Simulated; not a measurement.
# Ce2Bi2Si6, r2SCAN +U: a self-consistent calculation at fixed positions

Program: an electronic-structure code (development build), plane waves with its own PAW datasets. The cell is a known structure type with other elements put in, at an estimated volume. It was generated, and needn't be a real material.

## Input

Lengths are in Å, energies in eV and positions fractional. Keys for the starting density, mixing and convergence are left out.

```yaml
crystal:
  lattice:
    - [6.504547, 0.0, 0.0]
    - [-3.252274, 5.633107, 0.0]
    - [0.0, 0.0, 6.052084]
  atoms:
    - { symbol: Ce, position: [0.3333, 0.6667, 0.75] }
    - { symbol: Ce, position: [0.6666, 0.3333, 0.25] }
    - { symbol: Bi, position: [0.0, 0.0, 0.0] }
    - { symbol: Bi, position: [0.0, 0.0, 0.5] }
    - { symbol: Si, position: [0.19308, 0.3862, 0.25] }
    - { symbol: Si, position: [0.80688, 0.19308, 0.75] }
    - { symbol: Si, position: [0.6138, 0.80688, 0.25] }
    - { symbol: Si, position: [0.80692, 0.6138, 0.75] }
    - { symbol: Si, position: [0.19312, 0.80692, 0.25] }
    - { symbol: Si, position: [0.3862, 0.19312, 0.75] }
kpoints:
  mp_grid: { grid: [3, 3, 3], shift: [0.0, 0.0, 0.0] }
magnetization:
  spin_polarized: false
scf:
  occupations: { method: fermi_dirac }
hamiltonian:
  pseudopotentials: { kind: paw }
  xc: r2scan
  hubbard:
    projectors: all-electron-ortho-atomic
    sites: [{ species: Ce, l: f, u_eff: 2.34 }]
basis:
  ecutwfc: 500
```

## Result

- Free energy: -41828.4045 eV per cell, -4182.8405 eV per atom (its zero depends on the PAW datasets)
- Energy extrapolated to zero smearing: -41828.2521 eV per cell
- Valence electrons: 78
- k-points at the start of the run: 10
- Spin: not polarised

Electrons near each atom are the smooth valence density's integral over a sphere (radii in Å: Ce 1.40, Bi 1.40, Si 1.40). The spheres may overlap, only waves up to 11 Å⁻¹ are summed, and the values aren't ionic charges.

| Atom | Electrons |
|---|---|
| Ce 1 | 9.19 |
| Ce 2 | 9.19 |
| Bi 3 | 13.17 |
| Bi 4 | 13.17 |
| Si 5 | 3.29 |
| Si 6 | 3.29 |
| Si 7 | 3.29 |
| Si 8 | 3.29 |
| Si 9 | 3.29 |
| Si 10 | 3.29 |

Eigenvalues of the Hubbard occupation matrices (for one spin):

- Ce 1 4f: 0.01 0.02 0.02 0.02 0.03 0.05 0.37
- Ce 2 4f: 0.01 0.02 0.02 0.02 0.03 0.05 0.37

Long-wave Fourier components of the smooth valence density, as its integral over the cell times exp(-iG·r), in electrons:

| h k l | d, Å | Re | Im |
|---|---|---|---|
| 0 1 0 | 5.633 | 15.2 | 0.00 |
| 1 -1 0 | 5.633 | 15.2 | 0.00 |
| 1 0 0 | 5.633 | 15.2 | 0.00 |
| 0 1 1 | 4.123 | -6.86 | 0.00 |
| 0 1 -1 | 4.123 | 6.86 | 0.00 |
| 1 -1 1 | 4.123 | -6.85 | -0.01 |
| 1 -1 -1 | 4.123 | 6.85 | 0.01 |
| 1 0 1 | 4.123 | 6.86 | 0.00 |
| 1 0 -1 | 4.123 | -6.86 | 0.00 |
| 1 -2 0 | 3.252 | 25.1 | 0.00 |
| 1 1 0 | 3.252 | 25.1 | 0.00 |
| 2 -1 0 | 3.252 | 25.1 | 0.01 |
| 0 0 2 | 3.026 | 0.32 | 0.00 |
| 0 2 0 | 2.817 | 8.52 | 0.00 |

This state isn't known to be the ground state.
